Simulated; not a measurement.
# Yb2B2O6, PBE: a self-consistent calculation at fixed positions

Program: an electronic-structure code (development build), plane waves with its own PAW datasets. The cell matches entry 7209473 of the Crystallography Open Database, at 1.027 times its volume per atom.

## Input

Lengths are in Å, energies in eV and positions fractional. Keys for the starting density, mixing and convergence are left out.

```yaml
crystal:
  lattice:
    - [2.482642, 4.300061, 0.0]
    - [-2.482642, 4.300061, 0.0]
    - [0.0, -2.866707, 5.48391]
  atoms:
    - { symbol: Yb, position: [0.0, 0.0, 0.0] }
    - { symbol: Yb, position: [0.5, 0.5, 0.5] }
    - { symbol: B, position: [0.25, 0.25, 0.75] }
    - { symbol: B, position: [0.75, 0.75, 0.25] }
    - { symbol: O, position: [0.5301, 0.25, 0.75] }
    - { symbol: O, position: [0.9699, 0.5301, 0.75] }
    - { symbol: O, position: [0.25, 0.9699, 0.75] }
    - { symbol: O, position: [0.4699, 0.75, 0.25] }
    - { symbol: O, position: [0.0301, 0.4699, 0.25] }
    - { symbol: O, position: [0.75, 0.0301, 0.25] }
kpoints:
  mp_grid: { grid: [4, 4, 4], shift: [0.0, 0.0, 0.0] }
magnetization:
  spin_polarized: false
scf:
  occupations: { method: fermi_dirac }
  lower_state_search: "off"
hamiltonian:
  pseudopotentials: { kind: paw }
  xc: pbe
basis:
  ecutwfc: 420
```

## Result

- Free energy: -31319.2839 eV per cell, -3131.9284 eV per atom (its zero depends on the PAW datasets)
- Energy extrapolated to zero smearing: -31319.0244 eV per cell
- Valence electrons: 90
- k-points at the start of the run: 13
- Spin: not polarised

Electrons near each atom are the smooth valence density's integral over a sphere (radii in Å: Yb 1.40, B 1.15, O 0.95). The spheres may overlap, only waves up to 11 Å⁻¹ are summed, and the values aren't ionic charges.

| Atom | Electrons |
|---|---|
| Yb 1 | 22.08 |
| Yb 2 | 22.08 |
| B 3 | 5.17 |
| B 4 | 5.17 |
| O 5 | 5.87 |
| O 6 | 5.87 |
| O 7 | 5.87 |
| O 8 | 5.87 |
| O 9 | 5.87 |
| O 10 | 5.87 |

Long-wave Fourier components of the smooth valence density, as its integral over the cell times exp(-iG·r), in electrons:

| h k l | d, Å | Re | Im |
|---|---|---|---|
| 0 1 -1 | 3.811 | 27.3 | 0.00 |
| 1 0 -1 | 3.811 | 27.3 | 0.00 |
| 1 1 0 | 3.811 | 27.3 | 0.00 |
| 0 1 1 | 2.972 | 40.4 | 0.00 |
| 1 0 1 | 2.972 | 40.4 | 0.00 |
| 1 1 -2 | 2.972 | 40.4 | 0.00 |
| 0 0 2 | 2.742 | 3.22 | 0.00 |
| 2 1 -1 | 2.483 | 20.2 | 0.00 |
| 1 2 -1 | 2.483 | 20.2 | 0.00 |
| 1 -1 0 | 2.483 | 20.2 | 0.00 |
| 2 1 0 | 2.262 | -16.7 | 0.00 |
| 2 1 -2 | 2.262 | 16.7 | 0.00 |
| 1 2 0 | 2.262 | 16.7 | 0.00 |
| 1 2 -2 | 2.262 | -16.7 | 0.00 |

This state isn't known to be the ground state.
